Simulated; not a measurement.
# Cr2O6K2, r2SCAN: a self-consistent calculation at fixed positions

Program: an electronic-structure code (development build), plane waves with its own PAW datasets. The cell is a known structure type with other elements put in, at an estimated volume. It was generated, and needn't be a real material.

## Input

Lengths are in Å, energies in eV and positions fractional. Keys for the starting density, mixing and convergence are left out.

```yaml
crystal:
  lattice:
    - [0.0, 3.68567782, 3.68567782]
    - [3.68567782, 0.0, 3.68567782]
    - [3.68567782, 3.68567782, 0.0]
  atoms:
    - { symbol: Cr, position: [0.0, 0.0, 0.0], spin: -2.47 }
    - { symbol: Cr, position: [0.5, 0.5, 0.5], spin: 2.47 }
    - { symbol: O, position: [0.75, 0.25, 0.25] }
    - { symbol: O, position: [0.25, 0.75, 0.75] }
    - { symbol: O, position: [0.25, 0.75, 0.25] }
    - { symbol: O, position: [0.75, 0.25, 0.75] }
    - { symbol: O, position: [0.25, 0.25, 0.75] }
    - { symbol: O, position: [0.75, 0.75, 0.25] }
    - { symbol: K, position: [0.25, 0.25, 0.25] }
    - { symbol: K, position: [0.75, 0.75, 0.75] }
kpoints:
  mp_grid: { grid: [4, 4, 4], shift: [0.0, 0.0, 0.0] }
magnetization:
  spin_polarized: true
scf:
  occupations: { method: fermi_dirac }
  lower_state_search: "off"
hamiltonian:
  pseudopotentials: { kind: paw }
  xc: r2scan
basis:
  ecutwfc: 500
```

## Result

- Free energy: -13264.1580 eV per cell, -1326.4158 eV per atom (its zero depends on the PAW datasets)
- Valence electrons: 82
- Spin: collinear
- Total spin moment of the cell: about 0.0 μB

Electrons near each atom are the smooth valence density's integral over a sphere (radii in Å: Cr 1.40, O 0.95, K 1.40). The spheres may overlap, only waves up to 11 Å⁻¹ are summed, and the values aren't ionic charges. The spin moments are the program's own, from other spheres that don't overlap.

| Atom | Electrons | Spin moment, μB |
|---|---|---|
| Cr 1 | 15.37 | -0.42 |
| Cr 2 | 15.37 | 0.42 |
| O 3 | 5.75 | 0.00 |
| O 4 | 5.75 | 0.00 |
| O 5 | 5.75 | 0.00 |
| O 6 | 5.75 | 0.00 |
| O 7 | 5.75 | 0.00 |
| O 8 | 5.75 | 0.00 |
| K 9 | 8.07 | 0.00 |
| K 10 | 8.07 | 0.00 |

Long-wave Fourier components of the smooth valence density, as its integral over the cell times exp(-iG·r), in electrons:

| h k l | d, Å | Re | Im |
|---|---|---|---|
| 0 1 1 | 3.686 | 18.5 | 0.00 |
| 1 0 1 | 3.686 | 18.5 | 0.00 |
| 1 1 0 | 3.686 | 18.5 | 0.00 |
| 0 1 -1 | 2.606 | 17.2 | 0.00 |
| 1 0 -1 | 2.606 | 17.2 | 0.00 |
| 1 1 2 | 2.606 | 17.2 | 0.00 |
| 1 2 1 | 2.606 | 17.2 | 0.00 |
| 1 -1 0 | 2.606 | 17.2 | 0.00 |
| 2 1 1 | 2.606 | 17.2 | 0.00 |
| 0 0 2 | 2.128 | -12.4 | 0.00 |
| 0 2 0 | 2.128 | -12.4 | 0.00 |
| 2 0 0 | 2.128 | -12.4 | 0.00 |
| 2 2 2 | 2.128 | -12.4 | 0.00 |
| 0 2 2 | 1.843 | 32.8 | 0.00 |

This state isn't known to be the ground state.
